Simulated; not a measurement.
# Ga2Se4Cu, r2SCAN +U with spin-orbit coupling: a self-consistent calculation at fixed positions

Program: an electronic-structure code (development build), plane waves with its own PAW datasets. The cell is a known structure type with other elements put in, at an estimated volume. It was generated, and needn't be a real material.

## Input

Lengths are in Å, energies in eV and positions fractional. Keys for the starting density, mixing and convergence are left out.

```yaml
crystal:
  lattice:
    - [0.0, 5.272168, 0.0]
    - [5.272168, 0.0, 0.0]
    - [2.636084, 2.636084, -5.099823]
  atoms:
    - { symbol: Ga, position: [0.75, 0.25, 0.5] }
    - { symbol: Se, position: [0.3738, 0.4384, 0.7104] }
    - { symbol: Se, position: [0.5616, 0.0842, 0.2896] }
    - { symbol: Se, position: [0.9158, 0.8512, 0.7104] }
    - { symbol: Se, position: [0.1488, 0.6262, 0.2896] }
    - { symbol: Ga, position: [0.5, 0.5, 0.0] }
    - { symbol: Cu, position: [0.0, 0.0, 0.0], spin: 1, spin_axis: [0.41729, 0.41729, -0.8073] }
kpoints:
  mp_grid: { grid: [4, 4, 4], shift: [0.0, 0.0, 0.0] }
magnetization:
  noncollinear: true
  spin_orbit: true
scf:
  occupations: { method: fermi_dirac }
hamiltonian:
  pseudopotentials: { kind: paw_fr }
  xc: r2scan
  hubbard:
    projectors: all-electron-ortho-atomic
    sites: [{ species: Cu, l: d, u_eff: 3.91 }]
basis:
  ecutwfc: 500
```

## Result

- Free energy: -36106.9649 eV per cell, -5158.1378 eV per atom (its zero depends on the PAW datasets)
- Energy extrapolated to zero smearing: -36106.9016 eV per cell
- Valence electrons: 109
- k-points at the start of the run: 64
- Spin: spinor wavefunctions, with every site's spin moment under 0.01 μB

Electrons near each atom are the smooth valence density's integral over a sphere (radii in Å: Ga 1.40, Se 1.40, Cu 1.40). The spheres may overlap, only waves up to 11 Å⁻¹ are summed, and the values aren't ionic charges.

| Atom | Electrons |
|---|---|
| Ga 1 | 12.36 |
| Se 2 | 15.17 |
| Se 3 | 15.17 |
| Se 4 | 15.17 |
| Se 5 | 15.17 |
| Ga 6 | 12.50 |
| Cu 7 | 18.61 |

Eigenvalues of the Hubbard occupation matrices (spin and orbital together):

- Cu 7 3d: 0.97 0.97 0.97 0.97 0.98 0.98 0.99 0.99 0.99 0.99

Long-wave Fourier components of the smooth valence density, as its integral over the cell times exp(-iG·r), in electrons:

| h k l | d, Å | Re | Im |
|---|---|---|---|
| 0 0 1 | 5.100 | 3.62 | 0.00 |
| 0 1 0 | 4.684 | 3.72 | -2.33 |
| 0 1 1 | 4.684 | 3.72 | 2.33 |
| 1 0 0 | 4.684 | 3.72 | 2.33 |
| 1 0 1 | 4.684 | 3.72 | -2.33 |
| 1 1 1 | 3.728 | 14.1 | 0.00 |
| 1 -1 0 | 3.728 | 14.1 | 0.00 |
| 1 1 0 | 3.010 | 33.2 | 40.5 |
| 1 1 2 | 3.010 | 33.2 | -40.5 |
| 1 -1 1 | 3.010 | 33.2 | 40.5 |
| 1 -1 -1 | 3.010 | 33.2 | -40.5 |
| 0 1 2 | 2.857 | 8.20 | -12.1 |
| 0 1 -1 | 2.857 | 8.20 | 12.1 |
| 1 0 2 | 2.857 | 8.20 | 12.1 |

This state isn't known to be the ground state.
